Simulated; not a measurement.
# Sm4Mg2Cr2, PBEsol: a self-consistent calculation at fixed positions

Program: an electronic-structure code (development build), plane waves with its own PAW datasets. The cell is disordered. It was generated, and needn't be a real material.

## Input

Lengths are in Å, energies in eV and positions fractional. Keys for the starting density, mixing and convergence are left out.

```yaml
crystal:
  lattice:
    - [6.158934, 0.275462, 0.14805]
    - [1.198647, 5.925329, 0.109991]
    - [0.181452, 0.926849, 6.324175]
  atoms:
    - { symbol: Sm, position: [0.849989, 0.019951, 0.139542] }
    - { symbol: Sm, position: [0.432804, 0.105032, 0.798751] }
    - { symbol: Sm, position: [0.722477, 0.519761, 0.793853] }
    - { symbol: Sm, position: [0.985425, 0.953489, 0.639874] }
    - { symbol: Mg, position: [0.444743, 0.821198, 0.425431] }
    - { symbol: Mg, position: [0.264961, 0.651844, 0.028778] }
    - { symbol: Cr, position: [0.201242, 0.449634, 0.431981] }
    - { symbol: Cr, position: [0.794755, 0.525486, 0.261018] }
kpoints:
  mp_grid: { grid: [3, 3, 3], shift: [0.0, 0.5, 0.0] }
magnetization:
  spin_polarized: false
scf:
  occupations: { method: cold, width: 0.1716 }
  lower_state_search: "off"
hamiltonian:
  pseudopotentials: { kind: paw }
  xc: pbesol
basis:
  ecutwfc: 420
```

## Result

- Free energy: -43075.3331 eV per cell, -5384.4166 eV per atom (its zero depends on the PAW datasets)
- Energy extrapolated to zero smearing: -43075.1210 eV per cell
- Valence electrons: 112
- k-points at the start of the run: 14
- Spin: not polarised

Electrons near each atom are the smooth valence density's integral over a sphere (radii in Å: Sm 1.40, Mg 1.40, Cr 1.40). The spheres may overlap, only waves up to 11 Å⁻¹ are summed, and the values aren't ionic charges.

| Atom | Electrons |
|---|---|
| Sm 1 | 13.75 |
| Sm 2 | 13.75 |
| Sm 3 | 13.74 |
| Sm 4 | 13.76 |
| Mg 5 | 8.99 |
| Mg 6 | 8.96 |
| Cr 7 | 12.87 |
| Cr 8 | 12.94 |

Long-wave Fourier components of the smooth valence density, as its integral over the cell times exp(-iG·r), in electrons:

| h k l | d, Å | Re | Im |
|---|---|---|---|
| 0 0 1 | 6.305 | -3.81 | 2.41 |
| 1 0 0 | 5.982 | 4.71 | 7.84 |
| 0 1 0 | 5.794 | -2.38 | 9.11 |
| 1 1 0 | 4.762 | 2.89 | -1.17 |
| 0 1 1 | 4.643 | 9.51 | 10.9 |
| 1 0 1 | 4.382 | -0.24 | 1.32 |
| 1 0 -1 | 4.298 | -7.45 | 19.7 |
| 1 1 1 | 4.093 | 11.1 | 2.86 |
| 0 1 -1 | 3.968 | -3.78 | -13.5 |
| 1 -1 0 | 3.744 | 0.71 | -1.50 |
| 1 1 -1 | 3.561 | 7.12 | 4.61 |
| 1 -1 -1 | 3.353 | -26.5 | -13.3 |
| 0 0 2 | 3.152 | -10.6 | 4.05 |
| 1 -1 1 | 3.100 | 16.5 | -0.12 |

This state isn't known to be the ground state.
